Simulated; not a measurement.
# C6Cl6, PBE: a self-consistent calculation at fixed positions

Program: an electronic-structure code (development build), plane waves with its own PAW datasets. The system is an isolated atom, molecule or cluster in a periodic box.

## Input

Lengths are in Å, energies in eV and positions fractional. Keys for the starting density, mixing and convergence are left out.

```yaml
crystal:
  lattice:
    - [15.569725, 0.0, 0.0]
    - [0.0, 15.063616, 0.0]
    - [0.0, 0.0, 12.975006]
  atoms:
    - { symbol: C, position: [0.585093434, 0.530085391, 0.489168561] }
    - { symbol: C, position: [0.521923402, 0.579192583, 0.54997001] }
    - { symbol: C, position: [0.438371506, 0.546644637, 0.556499485] }
    - { symbol: C, position: [0.414930782, 0.464951886, 0.504883297] }
    - { symbol: C, position: [0.476949603, 0.424960158, 0.44887841] }
    - { symbol: C, position: [0.561285403, 0.454242629, 0.441183514] }
    - { symbol: Cl, position: [0.690831748, 0.575042108, 0.480802103] }
    - { symbol: Cl, position: [0.551736808, 0.68044427, 0.611637024] }
    - { symbol: Cl, position: [0.362456069, 0.604917562, 0.629004806] }
    - { symbol: Cl, position: [0.309168252, 0.42645947, 0.516976476] }
    - { symbol: Cl, position: [0.447410211, 0.31955573, 0.385694268] }
    - { symbol: Cl, position: [0.63988916, 0.394728627, 0.370995194] }
kpoints:
  mp_grid: { grid: [1, 1, 1], shift: [0.0, 0.0, 0.0] }
magnetization:
  spin_polarized: false
scf:
  occupations: { method: fermi_dirac }
  lower_state_search: "off"
hamiltonian:
  pseudopotentials: { kind: paw }
  xc: pbe
basis:
  ecutwfc: 420
```

## Result

- Free energy: -7982.3526 eV per cell, -665.1961 eV per atom (its zero depends on the PAW datasets)
- Energy extrapolated to zero smearing: -7982.3526 eV per cell
- Valence electrons: 66
- k-points at the start of the run: 1
- Spin: not polarised

Electrons near each atom are the smooth valence density's integral over a sphere (radii in Å: C 1.06, Cl 1.28). The spheres may overlap, only waves up to 11 Å⁻¹ are summed, and the values aren't ionic charges.

| Atom | Electrons |
|---|---|
| C 1 | 4.53 |
| C 2 | 4.46 |
| C 3 | 4.53 |
| C 4 | 4.60 |
| C 5 | 4.59 |
| C 6 | 4.67 |
| Cl 7 | 6.29 |
| Cl 8 | 6.29 |
| Cl 9 | 6.34 |
| Cl 10 | 6.33 |
| Cl 11 | 6.24 |
| Cl 12 | 6.31 |

Long-wave Fourier components of the smooth valence density, as its integral over the cell times exp(-iG·r), in electrons:

| h k l | d, Å | Re | Im |
|---|---|---|---|
| 1 0 0 | 15.570 | -48.3 | 0.00 |
| 0 1 0 | 15.064 | -50.6 | 0.02 |
| 0 0 1 | 12.975 | -55.1 | -0.42 |
| 1 1 0 | 10.826 | 32.5 | -0.05 |
| 1 -1 0 | 10.826 | 39.8 | 0.07 |
| 1 0 1 | 9.968 | 46.8 | 0.26 |
| 1 0 -1 | 9.968 | 33.3 | -0.25 |
| 0 1 1 | 9.831 | 28.6 | 0.24 |
| 0 1 -1 | 9.831 | 58.0 | -0.43 |
| 1 1 1 | 8.312 | -20.6 | -0.06 |
| 1 1 -1 | 8.312 | -32.1 | 0.23 |
| 1 -1 1 | 8.312 | -54.0 | -0.42 |
| 1 -1 -1 | 8.312 | -16.6 | 0.15 |
| 2 0 0 | 7.785 | 14.2 | 0.15 |

This state isn't known to be the ground state.
